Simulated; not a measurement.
# Pt2F8, LDA: a self-consistent calculation at fixed positions

Program: an electronic-structure code (development build), plane waves with its own PAW datasets. The cell matches entry 4030430 of the Crystallography Open Database, at 0.985 times its volume per atom.

## Input

Lengths are in Å, energies in eV and positions fractional. Keys for the starting density, mixing and convergence are left out.

```yaml
crystal:
  lattice:
    - [0.0, 4.61827363, 2.8414023]
    - [4.77049161, 0.0, 2.8414023]
    - [4.77049161, 4.61827363, 0.0]
  atoms:
    - { symbol: Pt, position: [0.0, 0.0, 0.0] }
    - { symbol: Pt, position: [0.25, 0.25, 0.25] }
    - { symbol: F, position: [0.9605, 0.0055, 0.3127] }
    - { symbol: F, position: [0.0055, 0.9605, 0.7213] }
    - { symbol: F, position: [0.5287, 0.9373, 0.2445] }
    - { symbol: F, position: [0.9373, 0.5287, 0.2895] }
    - { symbol: F, position: [0.4441, 0.4919, 0.8341] }
    - { symbol: F, position: [0.4919, 0.4441, 0.2299] }
    - { symbol: F, position: [0.0201, 0.4159, 0.7581] }
    - { symbol: F, position: [0.4159, 0.0201, 0.8059] }
kpoints:
  mp_grid: { grid: [4, 4, 4], shift: [0.0, 0.5, 0.5] }
magnetization:
  spin_polarized: false
scf:
  occupations: { method: fermi_dirac }
hamiltonian:
  pseudopotentials: { kind: paw }
  xc: lda
basis:
  ecutwfc: 420
```

## Result

- Free energy: -30829.5685 eV per cell, -3082.9568 eV per atom (its zero depends on the PAW datasets)
- Energy extrapolated to zero smearing: -30829.5675 eV per cell
- Valence electrons: 92
- k-points at the start of the run: 15
- Spin: not polarised

Electrons near each atom are the smooth valence density's integral over a sphere (radii in Å: Pt 1.40, F 0.96). The spheres may overlap, only waves up to 11 Å⁻¹ are summed, and the values aren't ionic charges.

| Atom | Electrons |
|---|---|
| Pt 1 | 17.78 |
| Pt 2 | 17.78 |
| F 3 | 6.68 |
| F 4 | 6.68 |
| F 5 | 6.68 |
| F 6 | 6.68 |
| F 7 | 6.72 |
| F 8 | 6.72 |
| F 9 | 6.72 |
| F 10 | 6.72 |

Long-wave Fourier components of the smooth valence density, as its integral over the cell times exp(-iG·r), in electrons:

| h k l | d, Å | Re | Im |
|---|---|---|---|
| 0 0 1 | 4.316 | 15.0 | -13.9 |
| 0 1 0 | 4.316 | 13.9 | -15.0 |
| 1 0 0 | 4.316 | 13.9 | -15.0 |
| 1 1 1 | 4.316 | 15.0 | 13.9 |
| 1 1 2 | 3.318 | 26.0 | 0.00 |
| 1 -1 0 | 3.318 | 26.0 | 0.00 |
| 1 2 2 | 2.658 | 9.33 | -9.23 |
| 0 1 2 | 2.658 | 9.33 | 9.23 |
| 0 2 1 | 2.658 | 9.23 | 9.33 |
| 1 -1 -1 | 2.658 | 9.23 | 9.33 |
| 2 1 2 | 2.604 | 8.84 | -8.66 |
| 1 0 2 | 2.604 | 8.84 | 8.66 |
| 1 -1 1 | 2.604 | 8.66 | -8.84 |
| 2 0 1 | 2.604 | 8.66 | 8.84 |

This state isn't known to be the ground state.
